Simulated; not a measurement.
# Y2F4, PBE: a self-consistent calculation at fixed positions

Program: an electronic-structure code (development build), plane waves with its own PAW datasets. The cell is a known structure type with other elements put in, then strained and with its atoms displaced. It was generated, and needn't be a real material.

## Input

Lengths are in Å, energies in eV and positions fractional. Keys for the starting density, mixing and convergence are left out.

```yaml
crystal:
  lattice:
    - [3.728757, 0.043668, 0.082817]
    - [-1.826561, 3.236213, -0.12054]
    - [-1.714435, 0.912655, 6.319685]
  atoms:
    - { symbol: "Y", position: [0.212852, 0.749316, 0.752896] }
    - { symbol: "Y", position: [0.755078, 0.258124, 0.282231] }
    - { symbol: F, position: [0.442354, 0.594049, 0.135145] }
    - { symbol: F, position: [0.610667, 0.399389, 0.89198] }
    - { symbol: F, position: [0.120156, 0.857723, 0.323893] }
    - { symbol: F, position: [0.848408, 0.182917, 0.625296] }
kpoints:
  mp_grid: { grid: [6, 6, 3], shift: [0.5, 0.5, 0.5] }
magnetization:
  spin_polarized: false
scf:
  occupations: { method: fermi_dirac }
  lower_state_search: "off"
hamiltonian:
  pseudopotentials: { kind: paw }
  xc: pbe
basis:
  ecutwfc: 420
```

## Result

- Free energy: -10937.8866 eV per cell, -1822.9811 eV per atom (its zero depends on the PAW datasets)
- Energy extrapolated to zero smearing: -10937.8623 eV per cell
- Valence electrons: 50
- k-points at the start of the run: 54
- Spin: not polarised

Electrons near each atom are the smooth valence density's integral over a sphere (radii in Å: Y 1.40, F 0.96). The spheres may overlap, only waves up to 11 Å⁻¹ are summed, and the values aren't ionic charges.

| Atom | Electrons |
|---|---|
| Y 1 | 9.03 |
| Y 2 | 9.28 |
| F 3 | 6.80 |
| F 4 | 6.77 |
| F 5 | 6.84 |
| F 6 | 6.82 |

Long-wave Fourier components of the smooth valence density, as its integral over the cell times exp(-iG·r), in electrons:

| h k l | d, Å | Re | Im |
|---|---|---|---|
| 0 0 1 | 6.377 | 0.13 | -1.86 |
| 0 1 0 | 3.235 | -3.94 | -0.90 |
| 1 0 0 | 3.230 | -0.93 | 2.49 |
| 0 0 2 | 3.189 | -13.7 | 1.20 |
| 1 -1 -1 | 3.124 | 6.66 | 1.01 |
| 1 -1 0 | 3.092 | -9.29 | -2.93 |
| 1 0 -1 | 3.079 | -11.0 | -2.17 |
| 0 1 1 | 3.036 | -8.30 | 1.67 |
| 0 1 -1 | 2.754 | -10.6 | 2.71 |
| 1 0 1 | 2.717 | -10.4 | -0.20 |
| 1 -1 -2 | 2.586 | -8.64 | 3.97 |
| 1 -1 1 | 2.533 | 4.98 | -4.75 |
| 1 0 -2 | 2.467 | -3.90 | 2.06 |
| 0 1 2 | 2.421 | -2.52 | -2.90 |

This state isn't known to be the ground state.
